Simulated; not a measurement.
# O2Pa2Br6, a composed functional +U: a self-consistent calculation at fixed positions

Program: an electronic-structure code (development build), plane waves with its own PAW datasets. The cell is strained, with displaced atoms. It was generated, and needn't be a real material.

## Input

Lengths are in Å, energies in eV and positions fractional. Keys for the starting density, mixing and convergence are left out.

```yaml
crystal:
  lattice:
    - [-0.052564, 3.766897, 0.04075]
    - [8.596748, -1.998265, -0.133763]
    - [3.912889, -0.140876, -8.478551]
  atoms:
    - { symbol: O, position: [0.715057, 0.453471, 0.578702] }
    - { symbol: O, position: [0.270369, 0.540265, 0.418943] }
    - { symbol: Pa, position: [0.202962, 0.390021, 0.6861] }
    - { symbol: Pa, position: [0.818908, 0.604033, 0.315392] }
    - { symbol: Br, position: [0.319428, 0.645859, 0.748817] }
    - { symbol: Br, position: [0.672455, 0.342482, 0.245514] }
    - { symbol: Br, position: [0.612212, 0.232352, 0.933476] }
    - { symbol: Br, position: [0.375795, 0.77341, 0.067398] }
    - { symbol: Br, position: [0.062849, 0.093726, 0.651372] }
    - { symbol: Br, position: [0.947508, 0.910225, 0.337868] }
kpoints:
  mp_grid: { grid: [5, 3, 2], shift: [0.5, 0.0, 0.5] }
magnetization:
  spin_polarized: false
scf:
  occupations: { method: fermi_dirac, width: 0.0398 }
  lower_state_search: "off"
hamiltonian:
  pseudopotentials: { kind: paw }
  xc: { exchange: r2scan, correlation: pbesol }
  hubbard:
    projectors: all-electron-ortho-atomic
    sites: [{ species: Pa, l: f, u_eff: 1.42 }]
basis:
  ecutwfc: 500
```

## Result

- Free energy: -45296.4133 eV per cell, -4529.6413 eV per atom (its zero depends on the PAW datasets)
- Energy extrapolated to zero smearing: -45296.4133 eV per cell
- Valence electrons: 80
- k-points at the start of the run: 15
- Spin: not polarised

Electrons near each atom are the smooth valence density's integral over a sphere (radii in Å: O 0.95, Pa 1.40, Br 1.40). The spheres may overlap, only waves up to 11 Å⁻¹ are summed, and the values aren't ionic charges.

| Atom | Electrons |
|---|---|
| O 1 | 5.97 |
| O 2 | 5.98 |
| Pa 3 | 9.94 |
| Pa 4 | 9.92 |
| Br 5 | 6.24 |
| Br 6 | 6.19 |
| Br 7 | 6.20 |
| Br 8 | 6.19 |
| Br 9 | 6.14 |
| Br 10 | 6.13 |

Eigenvalues of the Hubbard occupation matrices (for one spin):

- Pa 3 5f: 0.03 0.04 0.08 0.10 0.13 0.15 0.19
- Pa 4 5f: 0.03 0.05 0.08 0.10 0.12 0.15 0.17

Long-wave Fourier components of the smooth valence density, as its integral over the cell times exp(-iG·r), in electrons:

| h k l | d, Å | Re | Im |
|---|---|---|---|
| 0 0 1 | 8.425 | -14.3 | -0.32 |
| 0 1 0 | 7.734 | -23.0 | -0.96 |
| 0 1 1 | 7.540 | 26.1 | -0.11 |
| 0 1 -1 | 4.766 | -0.68 | 0.63 |
| 0 1 2 | 4.630 | -1.20 | -0.45 |
| 0 2 1 | 4.282 | -18.3 | 0.16 |
| 0 0 2 | 4.212 | -11.0 | -0.42 |
| 0 2 0 | 3.867 | 4.44 | 0.51 |
| 0 2 2 | 3.770 | 7.04 | 0.75 |
| 1 -1 0 | 3.672 | 0.77 | -0.81 |
| 1 0 0 | 3.645 | 0.78 | -0.94 |
| 1 -1 -1 | 3.528 | 1.75 | -1.30 |
| 1 0 1 | 3.449 | 3.08 | -0.77 |
| 1 0 -1 | 3.251 | -18.4 | 1.13 |

This state isn't known to be the ground state.
